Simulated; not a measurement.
# Lu8As8, PBEsol: a self-consistent calculation at fixed positions

Program: an electronic-structure code (development build), plane waves with its own PAW datasets. The cell is a known structure type with other elements put in, at an estimated volume. It was generated, and needn't be a real material.

## Input

Lengths are in Å, energies in eV and positions fractional. Keys for the starting density, mixing and convergence are left out.

```yaml
crystal:
  lattice:
    - [6.500551, 0.0, 0.0]
    - [0.0, 5.752906, 0.0]
    - [0.86629, 0.0, 10.529903]
  atoms:
    - { symbol: Lu, position: [0.8852, 0.3876, 0.3299] }
    - { symbol: Lu, position: [0.6148, 0.8876, 0.1701] }
    - { symbol: Lu, position: [0.1148, 0.6124, 0.6701] }
    - { symbol: Lu, position: [0.3852, 0.1124, 0.8299] }
    - { symbol: Lu, position: [0.1964, 0.6597, 0.0293] }
    - { symbol: Lu, position: [0.3036, 0.1597, 0.4707] }
    - { symbol: Lu, position: [0.8036, 0.3403, 0.9707] }
    - { symbol: Lu, position: [0.6964, 0.8403, 0.5293] }
    - { symbol: As, position: [0.02452, 0.8952, 0.29198] }
    - { symbol: As, position: [0.47548, 0.3952, 0.20802] }
    - { symbol: As, position: [0.97548, 0.1048, 0.70802] }
    - { symbol: As, position: [0.52452, 0.6048, 0.79198] }
    - { symbol: As, position: [0.19248, 0.1565, 0.11252] }
    - { symbol: As, position: [0.30752, 0.6565, 0.38748] }
    - { symbol: As, position: [0.80752, 0.8435, 0.88748] }
    - { symbol: As, position: [0.69248, 0.3435, 0.61252] }
kpoints:
  mp_grid: { grid: [3, 3, 2], shift: [0.5, 0.0, 0.5] }
magnetization:
  spin_polarized: false
scf:
  occupations: { method: cold, width: 0.061 }
  lower_state_search: "off"
hamiltonian:
  pseudopotentials: { kind: paw }
  xc: pbesol
basis:
  ecutwfc: 420
```

## Result

- Free energy: -155404.8106 eV per cell, -9712.8007 eV per atom (its zero depends on the PAW datasets)
- Energy extrapolated to zero smearing: -155404.8082 eV per cell
- Valence electrons: 320
- k-points at the start of the run: 6
- Spin: not polarised

Electrons near each atom are the smooth valence density's integral over a sphere (radii in Å: Lu 1.40, As 1.40). The spheres may overlap, only waves up to 11 Å⁻¹ are summed, and the values aren't ionic charges.

| Atom | Electrons |
|---|---|
| Lu 1 | 22.75 |
| Lu 2 | 22.75 |
| Lu 3 | 22.75 |
| Lu 4 | 22.75 |
| Lu 5 | 22.80 |
| Lu 6 | 22.80 |
| Lu 7 | 22.80 |
| Lu 8 | 22.80 |
| As 9 | 14.10 |
| As 10 | 14.10 |
| As 11 | 14.10 |
| As 12 | 14.10 |
| As 13 | 14.06 |
| As 14 | 14.06 |
| As 15 | 14.06 |
| As 16 | 14.06 |

Long-wave Fourier components of the smooth valence density, as its integral over the cell times exp(-iG·r), in electrons:

| h k l | d, Å | Re | Im |
|---|---|---|---|
| 1 0 1 | 5.732 | -6.63 | 0.00 |
| 1 0 -1 | 5.326 | 1.39 | 0.00 |
| 0 0 2 | 5.265 | -2.32 | 0.00 |
| 0 1 1 | 5.049 | -2.89 | 0.00 |
| 0 1 -1 | 5.049 | -2.89 | 0.00 |
| 1 1 0 | 4.302 | -13.3 | 0.00 |
| 1 -1 0 | 4.302 | -13.3 | 0.00 |
| 1 1 1 | 4.060 | 5.33 | 0.00 |
| 1 -1 1 | 4.060 | -5.33 | 0.00 |
| 1 1 -1 | 3.908 | 27.4 | 0.00 |
| 1 -1 -1 | 3.908 | -27.4 | 0.00 |
| 0 1 2 | 3.884 | 13.8 | 0.00 |
| 0 1 -2 | 3.884 | -13.8 | 0.00 |
| 1 1 2 | 3.424 | 7.03 | 0.00 |

This state isn't known to be the ground state.
